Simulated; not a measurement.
# CuMg2Sb2, r2SCAN: a self-consistent calculation at fixed positions

Program: an electronic-structure code (development build), plane waves with its own PAW datasets. The cell is a known structure type with other elements put in, at an estimated volume. It was generated, and needn't be a real material.

## Input

Lengths are in Å, energies in eV and positions fractional. Keys for the starting density, mixing and convergence are left out.

```yaml
crystal:
  lattice:
    - [4.424158, 0.0, 0.0]
    - [-2.212079, 3.831434, 0.0]
    - [0.0, 0.0, 7.196376]
  atoms:
    - { symbol: Cu, position: [0.0, 0.0, 0.0] }
    - { symbol: Mg, position: [0.3333, 0.6667, 0.6315] }
    - { symbol: Mg, position: [0.6667, 0.3333, 0.3685] }
    - { symbol: Sb, position: [0.3333, 0.6667, 0.246] }
    - { symbol: Sb, position: [0.6667, 0.3333, 0.754] }
kpoints:
  mp_grid: { grid: [5, 5, 3], shift: [0.0, 0.0, 0.5] }
magnetization:
  spin_polarized: false
scf:
  occupations: { method: fermi_dirac }
  lower_state_search: "off"
hamiltonian:
  pseudopotentials: { kind: paw }
  xc: r2scan
basis:
  ecutwfc: 500
```

## Result

- Free energy: -23481.9701 eV per cell, -4696.3940 eV per atom (its zero depends on the PAW datasets)
- Energy extrapolated to zero smearing: -23481.9196 eV per cell
- Valence electrons: 69
- k-points at the start of the run: 24
- Spin: not polarised

Electrons near each atom are the smooth valence density's integral over a sphere (radii in Å: Cu 1.40, Mg 1.40, Sb 1.40). The spheres may overlap, only waves up to 11 Å⁻¹ are summed, and the values aren't ionic charges.

| Atom | Electrons |
|---|---|
| Cu 1 | 18.00 |
| Mg 2 | 9.08 |
| Mg 3 | 9.08 |
| Sb 4 | 13.29 |
| Sb 5 | 13.29 |

Long-wave Fourier components of the smooth valence density, as its integral over the cell times exp(-iG·r), in electrons:

| h k l | d, Å | Re | Im |
|---|---|---|---|
| 0 0 1 | 7.196 | 6.26 | 0.00 |
| 0 1 0 | 3.831 | -2.49 | 0.00 |
| 1 0 0 | 3.831 | -2.49 | 0.00 |
| 1 -1 0 | 3.831 | -2.52 | 0.00 |
| 0 0 2 | 3.598 | -6.02 | 0.00 |
| 0 1 1 | 3.382 | 27.6 | 0.00 |
| 0 1 -1 | 3.382 | 12.6 | 0.00 |
| 1 0 1 | 3.382 | 12.6 | 0.00 |
| 1 0 -1 | 3.382 | 27.6 | 0.00 |
| 1 -1 1 | 3.382 | 27.6 | 0.00 |
| 1 -1 -1 | 3.382 | 12.6 | 0.00 |
| 0 1 2 | 2.623 | 34.1 | 0.00 |
| 0 1 -2 | 2.623 | 9.90 | 0.00 |
| 1 0 2 | 2.623 | 9.90 | 0.00 |

This state isn't known to be the ground state.
